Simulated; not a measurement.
# BaF4, PBE: a self-consistent calculation at fixed positions

Program: an electronic-structure code (development build), plane waves with its own PAW datasets. The system is an isolated atom, molecule or cluster in a periodic box.

## Input

Lengths are in Å, energies in eV and positions fractional. Keys for the starting density, mixing and convergence are left out.

```yaml
crystal:
  lattice:
    - [12.77464, 0.0, 0.0]
    - [0.0, 12.77464, 0.0]
    - [0.0, 0.0, 12.77464]
  atoms:
    - { symbol: Ba, position: [0.5, 0.5, 0.5] }
    - { symbol: F, position: [0.614255721, 0.614255721, 0.614255721] }
    - { symbol: F, position: [0.614255721, 0.385744279, 0.385744279] }
    - { symbol: F, position: [0.385744279, 0.614255721, 0.385744279] }
    - { symbol: F, position: [0.385744279, 0.385744279, 0.614255721] }
kpoints:
  mp_grid: { grid: [1, 1, 1], shift: [0.0, 0.0, 0.0] }
magnetization:
  spin_polarized: false
scf:
  occupations: { method: fermi_dirac, width: 0.0169 }
  lower_state_search: "off"
hamiltonian:
  pseudopotentials: { kind: paw }
  xc: pbe
basis:
  ecutwfc: 420
```

## Result

- Free energy: -9179.7966 eV per cell, -1835.9593 eV per atom (its zero depends on the PAW datasets)
- Energy extrapolated to zero smearing: -9179.7638 eV per cell
- Valence electrons: 38
- k-points at the start of the run: 1
- Spin: not polarised

Electrons near each atom are the smooth valence density's integral over a sphere (radii in Å: Ba 1.40, F 0.96). The spheres may overlap, only waves up to 11 Å⁻¹ are summed, and the values aren't ionic charges.

| Atom | Electrons |
|---|---|
| Ba 1 | 7.32 |
| F 2 | 6.47 |
| F 3 | 6.47 |
| F 4 | 6.47 |
| F 5 | 6.47 |

Long-wave Fourier components of the smooth valence density, as its integral over the cell times exp(-iG·r), in electrons:

| h k l | d, Å | Re | Im |
|---|---|---|---|
| 0 0 1 | 12.775 | -29.9 | 0.00 |
| 0 1 0 | 12.775 | -29.9 | 0.00 |
| 1 0 0 | 12.775 | -29.9 | 0.00 |
| 0 1 1 | 9.033 | 23.9 | 0.00 |
| 0 1 -1 | 9.033 | 23.9 | 0.00 |
| 1 0 1 | 9.033 | 23.9 | 0.00 |
| 1 0 -1 | 9.033 | 23.9 | 0.00 |
| 1 1 0 | 9.033 | 23.9 | 0.00 |
| 1 -1 0 | 9.033 | 23.9 | 0.00 |
| 1 1 1 | 7.375 | -19.3 | -7.90 |
| 1 1 -1 | 7.375 | -19.3 | 7.90 |
| 1 -1 1 | 7.375 | -19.3 | 7.90 |
| 1 -1 -1 | 7.375 | -19.3 | -7.90 |
| 0 0 2 | 6.387 | 10.8 | 0.00 |

This state isn't known to be the ground state.
